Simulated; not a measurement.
# S2O8H4, a composed functional: a self-consistent calculation at fixed positions

Program: an electronic-structure code (development build), plane waves with its own PAW datasets. The cell is strained, with displaced atoms. It was generated, and needn't be a real material.

## Input

Lengths are in Å, energies in eV and positions fractional. Keys for the starting density, mixing and convergence are left out.

```yaml
crystal:
  lattice:
    - [0.037849, 4.761168, -0.037999]
    - [4.031266, -2.347615, -0.027074]
    - [-0.849187, 2.437304, -8.220257]
  atoms:
    - { symbol: S, position: [0.076229, 0.744483, 0.749262] }
    - { symbol: S, position: [0.921892, 0.247223, 0.25008] }
    - { symbol: O, position: [0.761446, 0.508833, 0.821596] }
    - { symbol: O, position: [0.07701, 0.993838, 0.676256] }
    - { symbol: O, position: [0.241605, 0.495505, 0.178981] }
    - { symbol: O, position: [0.919072, 0.99798, 0.320595] }
    - { symbol: O, position: [0.2809, 0.908232, 0.888893] }
    - { symbol: O, position: [0.266391, 0.590294, 0.610882] }
    - { symbol: O, position: [0.721088, 0.098533, 0.109958] }
    - { symbol: O, position: [0.736751, 0.411599, 0.392524] }
    - { symbol: H, position: [0.476392, 0.112314, 0.862596] }
    - { symbol: H, position: [0.229707, 0.388618, 0.636863] }
    - { symbol: H, position: [0.52081, 0.887487, 0.138005] }
    - { symbol: H, position: [0.766608, 0.609343, 0.363406] }
kpoints:
  mp_grid: { grid: [5, 5, 3], shift: [0.0, 0.0, 0.0] }
magnetization:
  spin_polarized: false
scf:
  occupations: { method: fermi_dirac }
  lower_state_search: "off"
hamiltonian:
  pseudopotentials: { kind: paw }
  xc:
    exchange: { pbe: { weight: 1.0, kappa: 1.127, mu: 0.1855 } }
    correlation: pbesol
basis:
  ecutwfc: 420
```

## Result

- Free energy: -6392.9453 eV per cell, -456.6389 eV per atom (its zero depends on the PAW datasets)
- Energy extrapolated to zero smearing: -6392.9453 eV per cell
- Valence electrons: 64
- k-points at the start of the run: 38
- Spin: not polarised

Electrons near each atom are the smooth valence density's integral over a sphere (radii in Å: S 1.32, O 0.95, H 0.66). The spheres may overlap, only waves up to 11 Å⁻¹ are summed, and the values aren't ionic charges.

| Atom | Electrons |
|---|---|
| S 1 | 9.96 |
| S 2 | 9.79 |
| O 3 | 6.02 |
| O 4 | 5.97 |
| O 5 | 5.97 |
| O 6 | 6.00 |
| O 7 | 6.01 |
| O 8 | 6.06 |
| O 9 | 5.98 |
| O 10 | 6.02 |
| H 11 | 1.06 |
| H 12 | 1.13 |
| H 13 | 0.99 |
| H 14 | 1.12 |

Long-wave Fourier components of the smooth valence density, as its integral over the cell times exp(-iG·r), in electrons:

| h k l | d, Å | Re | Im |
|---|---|---|---|
| 0 0 1 | 8.210 | -0.15 | 0.07 |
| 0 0 2 | 4.105 | -16.0 | -0.16 |
| 1 0 0 | 4.040 | 11.7 | 0.14 |
| 0 1 0 | 4.032 | -0.26 | 0.28 |
| 1 -1 1 | 4.006 | 11.4 | -0.06 |
| 1 0 1 | 3.974 | 6.74 | -0.02 |
| 1 -1 0 | 3.894 | -6.13 | -0.18 |
| 0 1 -1 | 3.762 | 17.8 | -0.10 |
| 0 1 1 | 3.491 | -6.73 | -0.31 |
| 1 -1 2 | 3.364 | 15.7 | -0.18 |
| 1 0 -1 | 3.354 | -15.6 | -0.06 |
| 1 0 2 | 3.244 | -22.0 | 0.05 |
| 1 -1 -1 | 3.174 | -21.7 | 0.17 |
| 0 1 -2 | 3.022 | 0.39 | -0.37 |

This state isn't known to be the ground state.
